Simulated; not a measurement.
# Co2Sb2S2, HSE06: a self-consistent calculation at fixed positions

Program: an electronic-structure code (development build), plane waves with its own PAW datasets. The cell is strained, with displaced atoms. It was generated, and needn't be a real material.

## Input

Lengths are in Å, energies in eV and positions fractional. Keys for the starting density, mixing and convergence are left out.

```yaml
crystal:
  lattice:
    - [4.832444, -0.073434, -0.066646]
    - [-0.088187, 5.788619, -0.020036]
    - [-0.049345, -0.012353, 3.5526]
  atoms:
    - { symbol: Co, position: [0.272495, 0.014826, 0.002814] }
    - { symbol: Co, position: [0.725736, 0.540455, 0.490294] }
    - { symbol: Sb, position: [0.046586, 0.391188, 0.955441] }
    - { symbol: Sb, position: [0.93535, 0.851674, 0.526558] }
    - { symbol: S, position: [0.471948, 0.650247, 0.049577] }
    - { symbol: S, position: [0.561935, 0.128656, 0.526642] }
kpoints:
  mp_grid: { grid: [3, 2, 4], shift: [0, 0, 0] }
magnetization:
  spin_polarized: false
scf:
  occupations: { method: fermi_dirac, width: 0.0464 }
hamiltonian:
  pseudopotentials: { kind: paw }
  xc: hse06
basis:
  ecutwfc: 420
```

## Result

The hybrid ran on the mesh above. Its free energy and density were then corrected to a 4×3×5 mesh, by adding the change that a PBE run showed between the two meshes.

- Free energy: -25030.6816 eV per cell, -4171.7803 eV per atom (its zero depends on the PAW datasets)
- Valence electrons: 76
- k-points at the start of the run: 14
- Spin: not polarised

Electrons near each atom are the smooth valence density's integral over a sphere (radii in Å: Co 1.39, Sb 1.40, S 1.32). The spheres may overlap, only waves up to 11 Å⁻¹ are summed, and the values aren't ionic charges.

| Atom | Electrons |
|---|---|
| Co 1 | 17.03 |
| Co 2 | 17.76 |
| Sb 3 | 13.23 |
| Sb 4 | 13.63 |
| S 5 | 5.62 |
| S 6 | 5.47 |

Long-wave Fourier components of the smooth valence density, as its integral over the cell times exp(-iG·r), in electrons:

| h k l | d, Å | Re | Im |
|---|---|---|---|
| 0 1 0 | 5.787 | -1.30 | 5.04 |
| 1 0 0 | 4.829 | 9.58 | 2.15 |
| 1 -1 0 | 3.765 | 6.38 | -21.8 |
| 1 1 0 | 3.653 | -10.5 | -20.4 |
| 0 0 1 | 3.551 | -0.39 | 2.88 |
| 0 1 -1 | 3.037 | 8.31 | -13.3 |
| 0 1 1 | 3.017 | 11.3 | -12.7 |
| 1 0 -1 | 2.900 | -0.21 | -35.8 |
| 0 2 0 | 2.893 | 21.5 | 3.39 |
| 1 0 1 | 2.824 | 0.56 | -27.2 |
| 1 -1 -1 | 2.605 | -12.1 | 12.5 |
| 1 1 -1 | 2.580 | -5.97 | -10.8 |
| 1 -1 1 | 2.562 | -14.6 | 10.5 |
| 1 -2 0 | 2.516 | -6.08 | -20.7 |

This state isn't known to be the ground state.
